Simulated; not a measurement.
# N4Te2Li, r2SCAN: a self-consistent calculation at fixed positions

Program: an electronic-structure code (development build), plane waves with its own PAW datasets. The cell is a crystal's, with a point defect. It was generated, and needn't be a real material.

## Input

Lengths are in Å, energies in eV and positions fractional. Keys for the starting density, mixing and convergence are left out.

```yaml
crystal:
  lattice:
    - [0.037333, 4.985049, 0.017984]
    - [5.026892, 0.037333, -0.021363]
    - [2.548731, 2.497201, -3.93174]
  atoms:
    - { symbol: "N", position: [0.385186, 0.291121, 0.736263] }
    - { symbol: "N", position: [0.699352, 0.144103, 0.241135] }
    - { symbol: "N", position: [0.851163, 0.97154, 0.766699] }
    - { symbol: "N", position: [0.020837, 0.609065, 0.274535] }
    - { symbol: Te, position: [0.988383, 0.978574, 0.010734] }
    - { symbol: Te, position: [0.748319, 0.239646, 0.50625] }
    - { symbol: Li, position: [0.488131, 0.503854, 0.019392] }
kpoints:
  mp_grid: { grid: [4, 4, 5], shift: [0.5, 0.5, 0.5] }
magnetization:
  spin_polarized: false
scf:
  occupations: { method: fermi_dirac }
  lower_state_search: "off"
hamiltonian:
  pseudopotentials: { kind: paw }
  xc: r2scan
total_charge: -1
basis:
  ecutwfc: 500
```

## Result

- Free energy: -15710.5139 eV per cell, -2244.3591 eV per atom (its zero depends on the PAW datasets)
- Energy extrapolated to zero smearing: -15710.4850 eV per cell
- Valence electrons: 56
- k-points at the start of the run: 40
- Spin: not polarised

Electrons near each atom are the smooth valence density's integral over a sphere (radii in Å: N 1.02, Te 1.40, Li 1.40). The spheres may overlap, only waves up to 11 Å⁻¹ are summed, and the values aren't ionic charges.

| Atom | Electrons |
|---|---|
| N 1 | 5.36 |
| N 2 | 5.31 |
| N 3 | 5.67 |
| N 4 | 5.51 |
| Te 5 | 15.88 |
| Te 6 | 16.57 |
| Li 7 | 2.80 |

Long-wave Fourier components of the smooth valence density, as its integral over the cell times exp(-iG·r), in electrons:

| h k l | d, Å | Re | Im |
|---|---|---|---|
| 0 1 1 | 4.251 | 13.0 | 16.2 |
| 1 0 0 | 4.223 | 11.5 | 16.3 |
| 0 1 0 | 4.218 | 12.5 | -14.0 |
| 1 0 1 | 4.196 | 11.8 | -14.0 |
| 0 0 1 | 3.930 | 1.71 | -0.59 |
| 1 1 1 | 3.566 | 1.81 | 1.20 |
| 1 -1 0 | 3.513 | 1.07 | -0.13 |
| 1 1 2 | 2.642 | 18.0 | -10.6 |
| 1 1 0 | 2.640 | 17.6 | 13.1 |
| 1 -1 -1 | 2.634 | 19.4 | -9.66 |
| 1 -1 1 | 2.605 | 17.1 | 9.30 |
| 0 2 1 | 2.513 | 9.21 | 2.67 |
| 2 0 1 | 2.492 | 8.19 | -0.44 |
| 0 1 2 | 2.331 | 2.60 | -4.31 |

This state isn't known to be the ground state.
